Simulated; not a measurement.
# CsRbAg2Br4, a composed functional: a self-consistent calculation at fixed positions

Program: an electronic-structure code (development build), plane waves with its own PAW datasets. The cell is a crystal's, with a point defect. It was generated, and needn't be a real material.

## Input

Lengths are in Å, energies in eV and positions fractional. Keys for the starting density, mixing and convergence are left out.

```yaml
crystal:
  lattice:
    - [-0.037786, 4.325267, 0.080269]
    - [9.858194, -2.244782, 0.112076]
    - [-0.091001, -0.104332, -6.039329]
  atoms:
    - { symbol: Cs, position: [0.559253, 0.183066, 0.737433] }
    - { symbol: Rb, position: [0.40531, 0.839322, 0.250892] }
    - { symbol: Ag, position: [0.176138, 0.392551, 0.253738] }
    - { symbol: Ag, position: [0.774815, 0.601942, 0.758903] }
    - { symbol: Br, position: [0.884889, 0.859509, 0.740234] }
    - { symbol: Br, position: [0.088703, 0.147793, 0.260331] }
    - { symbol: Br, position: [0.199183, 0.42869, 0.744714] }
    - { symbol: Br, position: [0.778307, 0.558908, 0.23468] }
kpoints:
  mp_grid: { grid: [4, 2, 3], shift: [0.5, 0.5, 0.0] }
magnetization:
  spin_polarized: false
scf:
  occupations: { method: fermi_dirac, width: 0.0227 }
  lower_state_search: "off"
hamiltonian:
  pseudopotentials: { kind: paw }
  xc: { exchange: b88, correlation: lda }
basis:
  ecutwfc: 420
```

## Result

- Free energy: -35750.8627 eV per cell, -4468.8578 eV per atom (its zero depends on the PAW datasets)
- Energy extrapolated to zero smearing: -35750.8627 eV per cell
- Valence electrons: 84
- k-points at the start of the run: 12
- Spin: not polarised

Electrons near each atom are the smooth valence density's integral over a sphere (radii in Å: Cs 1.40, Rb 1.40, Ag 1.40, Br 1.40). The spheres may overlap, only waves up to 11 Å⁻¹ are summed, and the values aren't ionic charges.

| Atom | Electrons |
|---|---|
| Cs 1 | 6.73 |
| Rb 2 | 7.45 |
| Ag 3 | 18.05 |
| Ag 4 | 17.97 |
| Br 5 | 6.15 |
| Br 6 | 6.21 |
| Br 7 | 6.18 |
| Br 8 | 6.15 |

Long-wave Fourier components of the smooth valence density, as its integral over the cell times exp(-iG·r), in electrons:

| h k l | d, Å | Re | Im |
|---|---|---|---|
| 0 1 0 | 9.835 | -25.1 | -1.50 |
| 0 0 1 | 6.034 | -0.38 | -0.47 |
| 0 1 -1 | 5.216 | 11.8 | 2.52 |
| 0 1 1 | 5.074 | -14.5 | 0.39 |
| 0 2 0 | 4.917 | 6.05 | 2.42 |
| 1 -1 0 | 4.238 | 11.8 | 1.25 |
| 1 0 0 | 4.206 | 9.36 | 0.76 |
| 0 2 -1 | 3.871 | -21.5 | -1.51 |
| 0 2 1 | 3.755 | 22.9 | -0.94 |
| 1 -2 0 | 3.639 | -24.4 | -1.26 |
| 1 1 0 | 3.580 | -27.5 | -5.47 |
| 1 0 -1 | 3.521 | 27.7 | 4.94 |
| 1 -1 -1 | 3.516 | -25.3 | -6.64 |
| 1 -1 1 | 3.422 | 25.2 | 3.93 |

This state isn't known to be the ground state.
